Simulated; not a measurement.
# Cs2InEuF6, PBE: a self-consistent calculation at fixed positions

Program: an electronic-structure code (development build), plane waves with its own PAW datasets. The cell is a known structure type with other elements put in, then strained and with its atoms displaced. It was generated, and needn't be a real material.

## Input

Lengths are in Å, energies in eV and positions fractional. Keys for the starting density, mixing and convergence are left out.

```yaml
crystal:
  lattice:
    - [-0.05876, 4.581793, 4.633308]
    - [4.701296, -0.064841, 4.639389]
    - [4.673961, 4.560539, -0.037507]
  atoms:
    - { symbol: Cs, position: [0.254855, 0.252103, 0.229347] }
    - { symbol: Cs, position: [0.733332, 0.761239, 0.753978] }
    - { symbol: In, position: [0.013127, 0.990549, 0.998778] }
    - { symbol: Eu, position: [0.475636, 0.501125, 0.509349] }
    - { symbol: F, position: [0.762307, 0.239479, 0.221052] }
    - { symbol: F, position: [0.239146, 0.785698, 0.215037] }
    - { symbol: F, position: [0.228034, 0.772343, 0.780739] }
    - { symbol: F, position: [0.766554, 0.224762, 0.767166] }
    - { symbol: F, position: [0.227163, 0.232059, 0.768746] }
    - { symbol: F, position: [0.785764, 0.757722, 0.207659] }
kpoints:
  mp_grid: { grid: [4, 4, 4], shift: [0.0, 0.0, 0.5] }
magnetization:
  spin_polarized: false
scf:
  occupations: { method: fermi_dirac }
  lower_state_search: "off"
hamiltonian:
  pseudopotentials: { kind: paw }
  xc: pbe
basis:
  ecutwfc: 420
```

## Result

- Free energy: -30559.1897 eV per cell, -3055.9190 eV per atom (its zero depends on the PAW datasets)
- Energy extrapolated to zero smearing: -30558.6945 eV per cell
- Valence electrons: 90
- k-points at the start of the run: 32
- Spin: not polarised

Electrons near each atom are the smooth valence density's integral over a sphere (radii in Å: Cs 1.40, In 1.40, Eu 1.40, F 0.96). The spheres may overlap, only waves up to 11 Å⁻¹ are summed, and the values aren't ionic charges.

| Atom | Electrons |
|---|---|
| Cs 1 | 6.69 |
| Cs 2 | 6.69 |
| In 3 | 11.72 |
| Eu 4 | 14.76 |
| F 5 | 6.68 |
| F 6 | 6.73 |
| F 7 | 6.72 |
| F 8 | 6.69 |
| F 9 | 6.71 |
| F 10 | 6.69 |

Long-wave Fourier components of the smooth valence density, as its integral over the cell times exp(-iG·r), in electrons:

| h k l | d, Å | Re | Im |
|---|---|---|---|
| 0 1 0 | 5.417 | 2.14 | 0.56 |
| 1 0 0 | 5.406 | 1.14 | -2.95 |
| 0 0 1 | 5.374 | 4.97 | 1.19 |
| 1 1 1 | 5.316 | 0.59 | -1.31 |
| 0 1 1 | 4.716 | 25.2 | 1.87 |
| 1 1 0 | 4.655 | 25.0 | 1.08 |
| 1 0 1 | 4.603 | 25.0 | -0.21 |
| 1 -1 0 | 3.325 | 14.7 | -0.64 |
| 1 0 -1 | 3.324 | 15.3 | 1.40 |
| 1 2 1 | 3.302 | 14.7 | 0.34 |
| 0 1 -1 | 3.289 | 15.2 | 1.36 |
| 1 1 2 | 3.264 | 14.8 | 2.03 |
| 2 1 1 | 3.257 | 14.1 | 2.39 |
| 1 -1 -1 | 2.852 | -0.95 | -3.89 |

This state isn't known to be the ground state.
